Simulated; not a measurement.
# PHGeCa, HSE06: a self-consistent calculation at fixed positions

Program: an electronic-structure code (development build), plane waves with its own PAW datasets. The cell is a known structure type with other elements put in, then strained and with its atoms displaced. It was generated, and needn't be a real material.

## Input

Lengths are in Å, energies in eV and positions fractional. Keys for the starting density, mixing and convergence are left out.

```yaml
crystal:
  lattice:
    - [2.11083, 3.386656, -0.035858]
    - [-2.189793, 3.432245, -0.101034]
    - [0.07536, -0.091385, 5.165736]
  atoms:
    - { symbol: P, position: [0.65086, 0.672612, 0.5593] }
    - { symbol: H, position: [0.666294, 0.663959, 0.931504] }
    - { symbol: Ge, position: [0.339537, 0.342717, 0.411334] }
    - { symbol: Ca, position: [0.004921, 0.007023, 0.003951] }
kpoints:
  mp_grid: { grid: [3, 3, 2], shift: [0, 0, 0] }
magnetization:
  spin_polarized: false
scf:
  occupations: { method: fermi_dirac }
hamiltonian:
  pseudopotentials: { kind: paw }
  xc: hse06
basis:
  ecutwfc: 420
```

## Result

The hybrid ran on the mesh above. Its free energy and density were then corrected to a 5×5×4 mesh, by adding the change that a PBE run showed between the two meshes.

- Free energy: -6885.5854 eV per cell, -1721.3964 eV per atom (its zero depends on the PAW datasets)
- Valence electrons: 30
- k-points at the start of the run: 10
- Spin: not polarised

Electrons near each atom are the smooth valence density's integral over a sphere (radii in Å: P 1.39, H 0.66, Ge 1.40, Ca 1.40). The spheres may overlap, only waves up to 11 Å⁻¹ are summed, and the values aren't ionic charges.

| Atom | Electrons |
|---|---|
| P 1 | 4.47 |
| H 2 | 0.61 |
| Ge 3 | 12.95 |
| Ca 4 | 8.34 |

Long-wave Fourier components of the smooth valence density, as its integral over the cell times exp(-iG·r), in electrons:

| h k l | d, Å | Re | Im |
|---|---|---|---|
| 0 0 1 | 5.161 | -5.00 | -4.99 |
| 0 1 0 | 3.671 | -1.04 | -6.35 |
| 1 0 0 | 3.601 | -1.13 | -6.54 |
| 1 1 0 | 3.407 | 0.41 | 6.29 |
| 0 1 -1 | 3.057 | 15.8 | 3.48 |
| 1 0 1 | 2.960 | 5.37 | 8.08 |
| 1 0 -1 | 2.947 | 15.4 | 3.89 |
| 0 1 1 | 2.930 | 5.25 | 7.94 |
| 1 1 -1 | 2.893 | 3.75 | -8.48 |
| 1 1 1 | 2.796 | 13.9 | -5.28 |
| 0 0 2 | 2.581 | 9.99 | 7.14 |
| 0 1 -2 | 2.157 | -3.97 | 1.67 |
| 1 -1 0 | 2.149 | 12.7 | 0.26 |
| 1 0 2 | 2.102 | 7.43 | -6.13 |

This state isn't known to be the ground state.
